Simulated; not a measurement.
# Pd3Nd, r2SCAN: a self-consistent calculation at fixed positions

Program: an electronic-structure code (development build), plane waves with its own PAW datasets. The cell matches entry 1537706 of the Crystallography Open Database, at 1.043 times its volume per atom.

## Input

Lengths are in Å, energies in eV and positions fractional. Keys for the starting density, mixing and convergence are left out.

```yaml
crystal:
  lattice:
    - [4.19515945, 0.0, 0.0]
    - [0.0, 4.19515945, 0.0]
    - [0.0, 0.0, 4.19515945]
  atoms:
    - { symbol: Pd, position: [0.0, 0.5, 0.5] }
    - { symbol: Pd, position: [0.5, 0.0, 0.5] }
    - { symbol: Pd, position: [0.5, 0.5, 0.0] }
    - { symbol: Nd, position: [0.0, 0.0, 0.0] }
kpoints:
  mp_grid: { grid: [4, 4, 4], shift: [0.0, 0.0, 0.0] }
magnetization:
  spin_polarized: false
scf:
  occupations: { method: gaussian, width: 0.0506 }
  lower_state_search: standard
hamiltonian:
  pseudopotentials: { kind: paw }
  xc: r2scan
basis:
  ecutwfc: 500
```

## Result

- Free energy: -28302.6040 eV per cell, -7075.6510 eV per atom (its zero depends on the PAW datasets)
- Energy extrapolated to zero smearing: -28302.5832 eV per cell
- Valence electrons: 68
- k-points at the start of the run: 36 (the crystal's symmetry wasn't imposed)
- Spin: not polarised

Electrons near each atom are the smooth valence density's integral over a sphere (radii in Å: Pd 1.40, Nd 1.40). The spheres may overlap, only waves up to 11 Å⁻¹ are summed, and the values aren't ionic charges.

| Atom | Electrons |
|---|---|
| Pd 1 | 17.30 |
| Pd 2 | 17.30 |
| Pd 3 | 17.30 |
| Nd 4 | 11.62 |

Long-wave Fourier components of the smooth valence density, as its integral over the cell times exp(-iG·r), in electrons:

| h k l | d, Å | Re | Im |
|---|---|---|---|
| 0 0 1 | 4.195 | -5.22 | 0.00 |
| 0 1 0 | 4.195 | -5.22 | 0.00 |
| 1 0 0 | 4.195 | -5.22 | 0.00 |
| 0 1 1 | 2.966 | -5.15 | 0.00 |
| 0 1 -1 | 2.966 | -5.15 | 0.00 |
| 1 0 1 | 2.966 | -5.15 | 0.00 |
| 1 0 -1 | 2.966 | -5.15 | 0.00 |
| 1 1 0 | 2.966 | -5.15 | 0.00 |
| 1 -1 0 | 2.966 | -5.15 | 0.00 |
| 1 1 1 | 2.422 | 33.2 | 0.00 |
| 1 1 -1 | 2.422 | 33.2 | 0.00 |
| 1 -1 1 | 2.422 | 33.2 | 0.00 |
| 1 -1 -1 | 2.422 | 33.2 | 0.00 |
| 0 0 2 | 2.098 | 27.3 | 0.00 |

This state isn't known to be the ground state.
